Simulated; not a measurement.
# SrFe2Sb2, PBE: a self-consistent calculation at fixed positions

Program: an electronic-structure code (development build), plane waves with its own PAW datasets. The cell is a known structure type with other elements put in, then strained and with its atoms displaced. It was generated, and needn't be a real material.

## Input

Lengths are in Å, energies in eV and positions fractional. Keys for the starting density, mixing and convergence are left out.

```yaml
crystal:
  lattice:
    - [-2.942908, 2.908467, -0.123067]
    - [0.189898, 2.826185, 6.69302]
    - [2.969825, 2.93568, 0.037016]
  atoms:
    - { symbol: Sr, position: [0.987816, 0.07097, 0.950776] }
    - { symbol: Fe, position: [0.742538, 0.470664, 0.262399] }
    - { symbol: Fe, position: [0.213234, 0.477261, 0.761255] }
    - { symbol: Sb, position: [0.605948, 0.711541, 0.663351] }
    - { symbol: Sb, position: [0.298229, 0.296583, 0.321916] }
kpoints:
  mp_grid: { grid: [5, 3, 5], shift: [0.0, 0.0, 0.0] }
magnetization:
  spin_polarized: false
scf:
  occupations: { method: fermi_dirac }
  lower_state_search: "off"
hamiltonian:
  pseudopotentials: { kind: paw }
  xc: pbe
basis:
  ecutwfc: 420
```

## Result

- Free energy: -25473.9616 eV per cell, -5094.7923 eV per atom (its zero depends on the PAW datasets)
- Energy extrapolated to zero smearing: -25473.8740 eV per cell
- Valence electrons: 72
- k-points at the start of the run: 38
- Spin: not polarised

Electrons near each atom are the smooth valence density's integral over a sphere (radii in Å: Sr 1.40, Fe 1.40, Sb 1.40). The spheres may overlap, only waves up to 11 Å⁻¹ are summed, and the values aren't ionic charges.

| Atom | Electrons |
|---|---|
| Sr 1 | 8.07 |
| Fe 2 | 15.89 |
| Fe 3 | 15.89 |
| Sb 4 | 13.21 |
| Sb 5 | 13.65 |

Long-wave Fourier components of the smooth valence density, as its integral over the cell times exp(-iG·r), in electrons:

| h k l | d, Å | Re | Im |
|---|---|---|---|
| 0 1 0 | 6.727 | -29.0 | -8.24 |
| 1 0 0 | 4.016 | -3.29 | -2.91 |
| 0 1 1 | 4.007 | -10.1 | -1.19 |
| 0 0 1 | 3.969 | -4.66 | 1.37 |
| 1 1 0 | 3.887 | -9.50 | -6.49 |
| 0 2 0 | 3.363 | 9.45 | 4.63 |
| 1 -1 0 | 3.131 | 17.9 | 8.06 |
| 0 2 1 | 3.082 | 20.3 | -2.45 |
| 0 1 -1 | 3.030 | 21.2 | -4.32 |
| 1 2 0 | 2.954 | 19.4 | 1.15 |
| 1 0 -1 | 2.953 | -0.80 | -1.44 |
| 1 1 1 | 2.921 | -1.30 | 0.05 |
| 1 -1 -1 | 2.759 | 23.2 | 1.21 |
| 1 0 1 | 2.708 | 18.3 | 0.38 |

This state isn't known to be the ground state.
